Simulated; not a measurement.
# CH3Cl, PBE: a self-consistent calculation at fixed positions

Program: an electronic-structure code (development build), plane waves with its own PAW datasets. The system is an isolated atom, molecule or cluster in a periodic box.

## Input

Lengths are in Å, energies in eV and positions fractional. Keys for the starting density, mixing and convergence are left out.

```yaml
crystal:
  lattice:
    - [10.552169, 0.0, 0.0]
    - [0.0, 9.991545, 0.0]
    - [0.0, 0.0, 10.010773]
  atoms:
    - { symbol: C, position: [0.535035676, 0.495113808, 0.516214328] }
    - { symbol: H, position: [0.521420949, 0.506814256, 0.41176267] }
    - { symbol: H, position: [0.609363479, 0.433016619, 0.535913594] }
    - { symbol: Cl, position: [0.390636521, 0.412555084, 0.58823733] }
    - { symbol: H, position: [0.535424885, 0.587444916, 0.570490664] }
kpoints:
  mp_grid: { grid: [1, 1, 1], shift: [0.0, 0.0, 0.0] }
magnetization:
  spin_polarized: false
scf:
  occupations: { method: gaussian, width: 0.0107 }
  lower_state_search: "off"
hamiltonian:
  pseudopotentials: { kind: paw }
  xc: pbe
basis:
  ecutwfc: 420
```

## Result

- Free energy: -1379.0472 eV per cell, -275.8094 eV per atom (its zero depends on the PAW datasets)
- Energy extrapolated to zero smearing: -1379.0472 eV per cell
- Valence electrons: 14
- k-points at the start of the run: 1
- Spin: not polarised

Electrons near each atom are the smooth valence density's integral over a sphere (radii in Å: C 1.06, H 0.66, Cl 1.28). The spheres may overlap, only waves up to 11 Å⁻¹ are summed, and the values aren't ionic charges.

| Atom | Electrons |
|---|---|
| C 1 | 4.50 |
| H 2 | 0.91 |
| H 3 | 0.97 |
| Cl 4 | 6.24 |
| H 5 | 0.90 |

Long-wave Fourier components of the smooth valence density, as its integral over the cell times exp(-iG·r), in electrons:

| h k l | d, Å | Re | Im |
|---|---|---|---|
| 1 0 0 | 10.552 | -11.5 | -2.58 |
| 0 0 1 | 10.011 | -12.0 | 4.03 |
| 0 1 0 | 9.992 | -12.0 | -3.48 |
| 1 0 1 | 7.263 | 11.7 | -1.19 |
| 1 0 -1 | 7.263 | 7.98 | 4.83 |
| 1 1 0 | 7.255 | 7.97 | 4.33 |
| 1 -1 0 | 7.255 | 11.9 | -0.63 |
| 0 1 1 | 7.072 | 12.0 | -0.44 |
| 0 1 -1 | 7.072 | 8.70 | 6.02 |
| 1 1 1 | 5.875 | -9.73 | -1.83 |
| 1 1 -1 | 5.875 | -4.39 | -4.65 |
| 1 -1 1 | 5.875 | -10.4 | 4.13 |
| 1 -1 -1 | 5.875 | -9.81 | -2.67 |
| 2 0 0 | 5.276 | 5.83 | 2.76 |

This state isn't known to be the ground state.
